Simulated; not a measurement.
# Zn2AuCu, PBE: a self-consistent calculation at fixed positions

Program: an electronic-structure code (development build), plane waves with its own PAW datasets. The cell is strained, with displaced atoms. It was generated, and needn't be a real material.

## Input

Lengths are in Å, energies in eV and positions fractional. Keys for the starting density, mixing and convergence are left out.

```yaml
crystal:
  lattice:
    - [-0.004004, 3.109139, 3.112152]
    - [3.106404, -0.001003, 3.109152]
    - [3.105164, 3.104898, 0.000238]
  atoms:
    - { symbol: Zn, position: [0.179652, 0.246319, 0.278446] }
    - { symbol: Zn, position: [0.714839, 0.754086, 0.792545] }
    - { symbol: Au, position: [0.011587, 0.007495, 0.944628] }
    - { symbol: Cu, position: [0.537947, 0.521298, 0.490777] }
kpoints:
  mp_grid: { grid: [5, 5, 5], shift: [0.0, 0.5, 0.0] }
magnetization:
  spin_polarized: false
scf:
  occupations: { method: gaussian, width: 0.0982 }
  lower_state_search: "off"
hamiltonian:
  pseudopotentials: { kind: paw }
  xc: pbe
basis:
  ecutwfc: 420
```

## Result

- Free energy: -26412.6193 eV per cell, -6603.1548 eV per atom (its zero depends on the PAW datasets)
- Energy extrapolated to zero smearing: -26412.6133 eV per cell
- Valence electrons: 62
- k-points at the start of the run: 63
- Spin: not polarised

Electrons near each atom are the smooth valence density's integral over a sphere (radii in Å: Zn 1.40, Au 1.40, Cu 1.40). The spheres may overlap, only waves up to 11 Å⁻¹ are summed, and the values aren't ionic charges.

| Atom | Electrons |
|---|---|
| Zn 1 | 11.50 |
| Zn 2 | 11.44 |
| Au 3 | 18.04 |
| Cu 4 | 18.55 |

Long-wave Fourier components of the smooth valence density, as its integral over the cell times exp(-iG·r), in electrons:

| h k l | d, Å | Re | Im |
|---|---|---|---|
| 1 0 0 | 3.594 | 0.12 | 3.40 |
| 0 1 0 | 3.589 | -1.65 | 1.46 |
| 1 1 1 | 3.588 | -5.07 | 7.53 |
| 0 0 1 | 3.587 | -2.22 | 3.49 |
| 1 1 0 | 3.111 | 9.66 | -12.4 |
| 0 1 1 | 3.108 | 9.57 | 6.32 |
| 1 0 1 | 3.107 | 9.29 | -1.22 |
| 2 1 1 | 2.200 | 30.3 | 0.43 |
| 1 0 -1 | 2.200 | 30.7 | 0.31 |
| 1 -1 0 | 2.199 | 33.1 | 2.97 |
| 1 2 1 | 2.197 | 32.3 | -2.40 |
| 0 1 -1 | 2.197 | 32.8 | -2.43 |
| 1 1 2 | 2.196 | 31.8 | -0.22 |
| 2 1 0 | 1.877 | -5.02 | 3.19 |

This state isn't known to be the ground state.
